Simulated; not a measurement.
# Ge2BLi4, a composed functional: a self-consistent calculation at fixed positions

Program: an electronic-structure code (development build), plane waves with its own PAW datasets. The cell is strained, with displaced atoms. It was generated, and needn't be a real material.

## Input

Lengths are in Å, energies in eV and positions fractional. Keys for the starting density, mixing and convergence are left out.

```yaml
crystal:
  lattice:
    - [4.462532, -0.000541, -0.002278]
    - [-2.231734, 3.864573, 0.00231]
    - [-2.234541, 1.290223, 6.109914]
  atoms:
    - { symbol: Ge, position: [0.384922, 0.565264, 0.203273] }
    - { symbol: Ge, position: [0.227131, 0.714746, 0.78769] }
    - { symbol: B, position: [0.125577, 0.859779, 0.399168] }
    - { symbol: Li, position: [0.834637, 0.156862, 0.513308] }
    - { symbol: Li, position: [0.753623, 0.29704, 0.130947] }
    - { symbol: Li, position: [0.012615, 0.00669, 0.97117] }
    - { symbol: Li, position: [0.549034, 0.482092, 0.638064] }
kpoints:
  mp_grid: { grid: [5, 5, 3], shift: [0.5, 0.5, 0.5] }
magnetization:
  spin_polarized: false
scf:
  occupations: { method: fermi_dirac }
  lower_state_search: "off"
hamiltonian:
  pseudopotentials: { kind: paw }
  xc: { exchange: r2scan, correlation: pbe }
basis:
  ecutwfc: 500
```

## Result

- Free energy: -9580.7772 eV per cell, -1368.6825 eV per atom (its zero depends on the PAW datasets)
- Energy extrapolated to zero smearing: -9580.7417 eV per cell
- Valence electrons: 43
- k-points at the start of the run: 38
- Spin: not polarised

Electrons near each atom are the smooth valence density's integral over a sphere (radii in Å: Ge 1.40, B 1.15, Li 1.40). The spheres may overlap, only waves up to 11 Å⁻¹ are summed, and the values aren't ionic charges.

| Atom | Electrons |
|---|---|
| Ge 1 | 12.86 |
| Ge 2 | 12.95 |
| B 3 | 2.25 |
| Li 4 | 2.65 |
| Li 5 | 2.76 |
| Li 6 | 2.73 |
| Li 7 | 2.75 |

Long-wave Fourier components of the smooth valence density, as its integral over the cell times exp(-iG·r), in electrons:

| h k l | d, Å | Re | Im |
|---|---|---|---|
| 0 0 1 | 6.108 | 4.68 | -0.43 |
| 1 -1 -1 | 3.783 | -8.35 | 14.4 |
| 0 1 0 | 3.781 | -10.7 | 12.4 |
| 1 0 0 | 3.781 | -4.08 | -15.0 |
| 0 1 1 | 3.561 | -8.76 | 8.76 |
| 1 0 -1 | 3.561 | -4.30 | -11.8 |
| 1 -1 0 | 3.560 | -5.20 | 9.09 |
| 0 0 2 | 3.054 | -13.5 | -2.93 |
| 1 -1 -2 | 2.956 | 1.11 | -0.71 |
| 0 1 -1 | 2.953 | 3.73 | -2.44 |
| 1 0 1 | 2.953 | 2.97 | 2.56 |
| 0 1 2 | 2.660 | 6.89 | -4.89 |
| 1 0 -2 | 2.660 | 3.45 | 6.69 |
| 1 -1 1 | 2.658 | 5.99 | -7.73 |

This state isn't known to be the ground state.
